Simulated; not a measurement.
# Lu2Br2O2, HSE06: a self-consistent calculation at fixed positions

Program: an electronic-structure code (development build), plane waves with its own PAW datasets. The cell is strained, with displaced atoms. It was generated, and needn't be a real material.

## Input

Lengths are in Å, energies in eV and positions fractional. Keys for the starting density, mixing and convergence are left out.

```yaml
crystal:
  lattice:
    - [3.602395, 0.00641, -0.062542]
    - [0.00641, 3.890924, 0.085629]
    - [-0.138786, 0.190018, 8.591331]
  atoms:
    - { symbol: Lu, position: [0.78259, 0.735216, 0.362409] }
    - { symbol: Lu, position: [0.25725, 0.276659, 0.646102] }
    - { symbol: Br, position: [0.218664, 0.246427, 0.155937] }
    - { symbol: Br, position: [0.770529, 0.698932, 0.840883] }
    - { symbol: O, position: [0.721972, 0.252095, 0.477891] }
    - { symbol: O, position: [0.282431, 0.812554, 0.503577] }
kpoints:
  mp_grid: { grid: [4, 3, 1], shift: [0, 0, 0] }
magnetization:
  spin_polarized: false
scf:
  occupations: { method: fermi_dirac }
hamiltonian:
  pseudopotentials: { kind: paw }
  xc: hse06
basis:
  ecutwfc: 420
```

## Result

The hybrid ran on the mesh above. Its free energy and density were then corrected to a 5×5×2 mesh, by adding the change that a PBE run showed between the two meshes.

- Free energy: -36180.4576 eV per cell, -6030.0763 eV per atom (its zero depends on the PAW datasets)
- Valence electrons: 76
- k-points at the start of the run: 7
- Spin: not polarised

Electrons near each atom are the smooth valence density's integral over a sphere (radii in Å: Lu 1.40, Br 1.40, O 0.95). The spheres may overlap, only waves up to 11 Å⁻¹ are summed, and the values aren't ionic charges.

| Atom | Electrons |
|---|---|
| Lu 1 | 23.00 |
| Lu 2 | 22.80 |
| Br 3 | 6.13 |
| Br 4 | 6.12 |
| O 5 | 5.78 |
| O 6 | 5.78 |

Long-wave Fourier components of the smooth valence density, as its integral over the cell times exp(-iG·r), in electrons:

| h k l | d, Å | Re | Im |
|---|---|---|---|
| 0 0 1 | 8.581 | -34.3 | 0.11 |
| 0 0 2 | 4.291 | -1.43 | 1.59 |
| 0 1 0 | 3.888 | -4.38 | -0.42 |
| 0 1 1 | 3.602 | 22.4 | -3.02 |
| 1 0 0 | 3.601 | 2.34 | -0.30 |
| 0 1 -1 | 3.484 | -21.1 | 1.44 |
| 1 0 -1 | 3.361 | -22.5 | 3.02 |
| 1 0 1 | 3.281 | 23.4 | -4.11 |
| 0 1 2 | 2.947 | -33.4 | 1.72 |
| 0 0 3 | 2.860 | 16.2 | -4.09 |
| 0 1 -2 | 2.820 | 38.1 | 1.19 |
| 1 0 -2 | 2.805 | 35.6 | -2.20 |
| 1 0 2 | 2.714 | -39.0 | 5.15 |
| 1 1 0 | 2.648 | -28.0 | 2.57 |

This state isn't known to be the ground state.
